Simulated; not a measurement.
# Er4Ni8, PBE: a self-consistent calculation at fixed positions

Program: an electronic-structure code (development build), plane waves with its own PAW datasets. The cell is a known structure type with other elements put in, at an estimated volume. It was generated, and needn't be a real material.

## Input

Lengths are in Å, energies in eV and positions fractional. Keys for the starting density, mixing and convergence are left out.

```yaml
crystal:
  lattice:
    - [0.0, 3.48795358, 3.48795358]
    - [6.97590715, 0.0, 6.97590715]
    - [3.48795358, 3.48795358, 0.0]
  atoms:
    - { symbol: Er, position: [0.0, 0.0, 0.0] }
    - { symbol: Er, position: [0.0, 0.5, 0.0] }
    - { symbol: Er, position: [0.25, 0.125, 0.25] }
    - { symbol: Er, position: [0.25, 0.625, 0.25] }
    - { symbol: Ni, position: [0.625, 0.3125, 0.625] }
    - { symbol: Ni, position: [0.625, 0.8125, 0.625] }
    - { symbol: Ni, position: [0.125, 0.3125, 0.625] }
    - { symbol: Ni, position: [0.125, 0.8125, 0.625] }
    - { symbol: Ni, position: [0.625, 0.3125, 0.125] }
    - { symbol: Ni, position: [0.625, 0.8125, 0.125] }
    - { symbol: Ni, position: [0.625, 0.0625, 0.625] }
    - { symbol: Ni, position: [0.625, 0.5625, 0.625] }
kpoints:
  mp_grid: { grid: [5, 3, 5], shift: [0.0, 0.0, 0.0] }
magnetization:
  spin_polarized: true
scf:
  occupations: { method: gaussian, width: 0.1785 }
hamiltonian:
  pseudopotentials: { kind: paw }
  xc: pbe
basis:
  ecutwfc: 420
```

## Result

- Free energy: -95071.1461 eV per cell, -7922.5955 eV per atom (its zero depends on the PAW datasets)
- Energy extrapolated to zero smearing: -95070.9863 eV per cell
- Valence electrons: 232
- k-points at the start of the run: 24
- Spin: collinear

Electrons near each atom are the smooth valence density's integral over a sphere (radii in Å: Er 1.40, Ni 1.38). The spheres may overlap, only waves up to 11 Å⁻¹ are summed, and the values aren't ionic charges. The spin moments are the program's own, from other spheres that don't overlap.

| Atom | Electrons | Spin moment, μB |
|---|---|---|
| Er 1 | 20.08 | 2.61 |
| Er 2 | 20.08 | 2.61 |
| Er 3 | 20.08 | 2.61 |
| Er 4 | 20.08 | 2.61 |
| Ni 5 | 17.98 | 0.07 |
| Ni 6 | 17.98 | 0.07 |
| Ni 7 | 17.99 | 0.10 |
| Ni 8 | 17.99 | 0.10 |
| Ni 9 | 17.99 | 0.10 |
| Ni 10 | 17.99 | 0.10 |
| Ni 11 | 17.99 | 0.10 |
| Ni 12 | 17.99 | 0.10 |

Long-wave Fourier components of the smooth valence density, as its integral over the cell times exp(-iG·r), in electrons:

| h k l | d, Å | Re | Im |
|---|---|---|---|
| 0 0 1 | 4.027 | -9.27 | 9.27 |
| 1 0 0 | 4.027 | -9.27 | 9.27 |
| 1 2 1 | 4.027 | -9.27 | -9.27 |
| 0 2 0 | 4.027 | -9.26 | 9.26 |
| 1 0 -1 | 2.466 | 49.9 | 0.00 |
| 1 2 2 | 2.466 | 49.9 | 0.00 |
| 2 2 1 | 2.466 | 49.9 | 0.00 |
| 0 2 -1 | 2.466 | 49.9 | 0.00 |
| 1 -2 0 | 2.466 | 49.9 | 0.00 |
| 1 4 1 | 2.466 | 49.9 | 0.00 |
| 0 2 2 | 2.103 | 52.3 | 52.3 |
| 2 2 0 | 2.103 | 52.3 | 52.3 |
| 2 2 2 | 2.103 | 52.3 | -52.3 |
| 1 0 2 | 2.103 | 52.3 | 52.3 |

This state isn't known to be the ground state. An open f shell has many self-consistent states, and a run often ends in a higher one.
